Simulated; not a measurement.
# Al2ErZn2, a composed functional: a self-consistent calculation at fixed positions

Program: an electronic-structure code (development build), plane waves with its own PAW datasets. The cell is a known structure type with other elements put in, then strained and with its atoms displaced. It was generated, and needn't be a real material.

## Input

Lengths are in Å, energies in eV and positions fractional. Keys for the starting density, mixing and convergence are left out.

```yaml
crystal:
  lattice:
    - [0.008833, 4.15365, -0.028558]
    - [4.034415, 0.008833, -0.000643]
    - [2.02245, 2.117887, -5.398939]
  atoms:
    - { symbol: Al, position: [0.780625, 0.292401, 0.478828] }
    - { symbol: Al, position: [0.269314, 0.757316, 0.501939] }
    - { symbol: Er, position: [0.023375, 0.989179, 0.998305], spin: 3.0 }
    - { symbol: Zn, position: [0.366677, 0.362957, 0.234645] }
    - { symbol: Zn, position: [0.622782, 0.635241, 0.765693] }
kpoints:
  mp_grid: { grid: [3, 3, 2], shift: [0, 0, 0] }
magnetization:
  spin_polarized: true
scf:
  occupations: { method: fermi_dirac }
hamiltonian:
  pseudopotentials: { kind: paw }
  xc: { preset: r2scan0, exx: 0.058 }
basis:
  ecutwfc: 500
```

## Result

The hybrid ran on the mesh above. Its free energy and density were then corrected to a 5×5×4 mesh, by adding the change that an r2SCAN run showed between the two meshes.

- Free energy: -19831.7630 eV per cell, -3966.3526 eV per atom (its zero depends on the PAW datasets)
- Valence electrons: 52
- k-points at the start of the run: 10
- Spin: collinear
- Total spin moment of the cell: about 3.0 μB

Electrons near each atom are the smooth valence density's integral over a sphere (radii in Å: Al 1.40, Er 1.40, Zn 1.40). The spheres may overlap, only waves up to 11 Å⁻¹ are summed, and the values aren't ionic charges. The spin moments are the program's own, from other spheres that don't overlap.

| Atom | Electrons | Spin moment, μB |
|---|---|---|
| Al 1 | 2.28 | -0.02 |
| Al 2 | 2.27 | -0.02 |
| Er 3 | 19.74 | 3.00 |
| Zn 4 | 11.68 | -0.01 |
| Zn 5 | 11.59 | -0.02 |

Long-wave Fourier components of the smooth valence density, as its integral over the cell times exp(-iG·r), in electrons:

| h k l | d, Å | Re | Im |
|---|---|---|---|
| 0 0 1 | 5.384 | 17.2 | -0.03 |
| 1 0 1 | 3.893 | 1.42 | -2.76 |
| 1 0 0 | 3.857 | 3.12 | -2.88 |
| 0 1 1 | 3.778 | 0.88 | 1.21 |
| 0 1 0 | 3.778 | 3.60 | 1.09 |
| 1 1 1 | 2.900 | 29.3 | -0.07 |
| 1 -1 0 | 2.888 | 29.2 | -2.50 |
| 1 0 2 | 2.734 | 21.9 | -1.40 |
| 1 0 -1 | 2.697 | 23.4 | -1.68 |
| 0 0 2 | 2.692 | -1.81 | 0.39 |
| 0 1 2 | 2.682 | 21.1 | 1.22 |
| 0 1 -1 | 2.681 | 24.2 | 0.83 |
| 1 1 2 | 2.564 | 17.3 | -0.66 |
| 1 -1 1 | 2.555 | 13.4 | -2.52 |

This state isn't known to be the ground state. A hybrid can settle in a wrong state on a partly filled d or f shell, so these values are doubtful.
